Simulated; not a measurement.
# Rb2Re2Ag2Cl2, PBE with spin-orbit coupling: a self-consistent calculation at fixed positions

Program: an electronic-structure code (development build), plane waves with its own PAW datasets. The cell is a known structure type with other elements put in, then strained and with its atoms displaced. It was generated, and needn't be a real material.

## Input

Lengths are in Å, energies in eV and positions fractional. Keys for the starting density, mixing and convergence are left out.

```yaml
crystal:
  lattice:
    - [4.546081, -0.026435, 0.066522]
    - [2.315888, -7.50216, 0.172643]
    - [-0.105176, 0.135959, -6.956505]
  atoms:
    - { symbol: Rb, position: [0.464363, 0.195809, 0.200215] }
    - { symbol: Rb, position: [0.587889, 0.783075, 0.777546] }
    - { symbol: Re, position: [0.32119, 0.425332, 0.754337], spin: 2, spin_axis: [-0.01511, 0.01954, -0.99969] }
    - { symbol: Re, position: [0.707425, 0.582735, 0.291713], spin: 2, spin_axis: [-0.01511, 0.01954, -0.99969] }
    - { symbol: Ag, position: [0.867166, 0.225332, 0.77226] }
    - { symbol: Ag, position: [0.130057, 0.719831, 0.27536] }
    - { symbol: Cl, position: [0.966034, 0.008779, 0.483126] }
    - { symbol: Cl, position: [0.924615, 0.025123, 0.00339] }
kpoints:
  mp_grid: { grid: [4, 3, 3], shift: [0.5, 0.5, 0.5] }
magnetization:
  noncollinear: true
  spin_orbit: true
scf:
  occupations: { method: fermi_dirac }
hamiltonian:
  pseudopotentials: { kind: paw_fr }
  xc: pbe
basis:
  ecutwfc: 420
```

## Result

- Free energy: -45661.3561 eV per cell, -5707.6695 eV per atom (its zero depends on the PAW datasets)
- Energy extrapolated to zero smearing: -45661.2707 eV per cell
- Valence electrons: 100
- k-points at the start of the run: 36
- Spin: spinor wavefunctions
- Total spin moment of the cell: about (0.1, 0.8, 0.3) μB

Electrons near each atom are the smooth valence density's integral over a sphere (radii in Å: Rb 1.40, Re 1.40, Ag 1.40, Cl 1.28). The spheres may overlap, only waves up to 11 Å⁻¹ are summed, and the values aren't ionic charges. The spin moments are the program's own, under a smooth weight round each atom that overlaps its neighbours', so an atom can show some of a neighbour's spin and they needn't add up to the total.

| Atom | Electrons | Spin moment (x, y, z), μB |
|---|---|---|
| Rb 1 | 7.57 | 0.00, 0.00, 0.00 |
| Rb 2 | 7.47 | 0.00, 0.00, 0.01 |
| Re 3 | 13.15 | 0.07, 0.79, 2.37 |
| Re 4 | 13.27 | 0.00, -0.28, -2.17 |
| Ag 5 | 18.26 | 0.00, 0.05, 0.13 |
| Ag 6 | 18.21 | 0.00, -0.02, -0.17 |
| Cl 7 | 6.24 | 0.00, 0.00, -0.01 |
| Cl 8 | 6.40 | 0.00, 0.00, 0.00 |

Long-wave Fourier components of the smooth valence density, as its integral over the cell times exp(-iG·r), in electrons:

| h k l | d, Å | Re | Im |
|---|---|---|---|
| 0 1 0 | 7.484 | -7.62 | -0.59 |
| 0 0 1 | 6.950 | 0.21 | -0.10 |
| 0 1 -1 | 5.192 | -26.6 | -11.3 |
| 0 1 1 | 5.000 | 34.5 | -4.38 |
| 1 1 0 | 4.361 | 21.6 | 7.51 |
| 1 0 0 | 4.335 | 11.9 | 6.08 |
| 1 1 -1 | 3.761 | -8.97 | -3.09 |
| 0 2 0 | 3.742 | -16.3 | -13.4 |
| 1 0 -1 | 3.707 | 4.17 | 3.63 |
| 1 0 1 | 3.651 | -8.83 | -0.28 |
| 1 1 1 | 3.631 | 7.58 | 5.47 |
| 0 0 2 | 3.475 | -44.3 | 12.9 |
| 1 2 0 | 3.378 | 6.44 | -7.23 |
| 0 2 -1 | 3.348 | 18.0 | 1.79 |

This state isn't known to be the ground state.
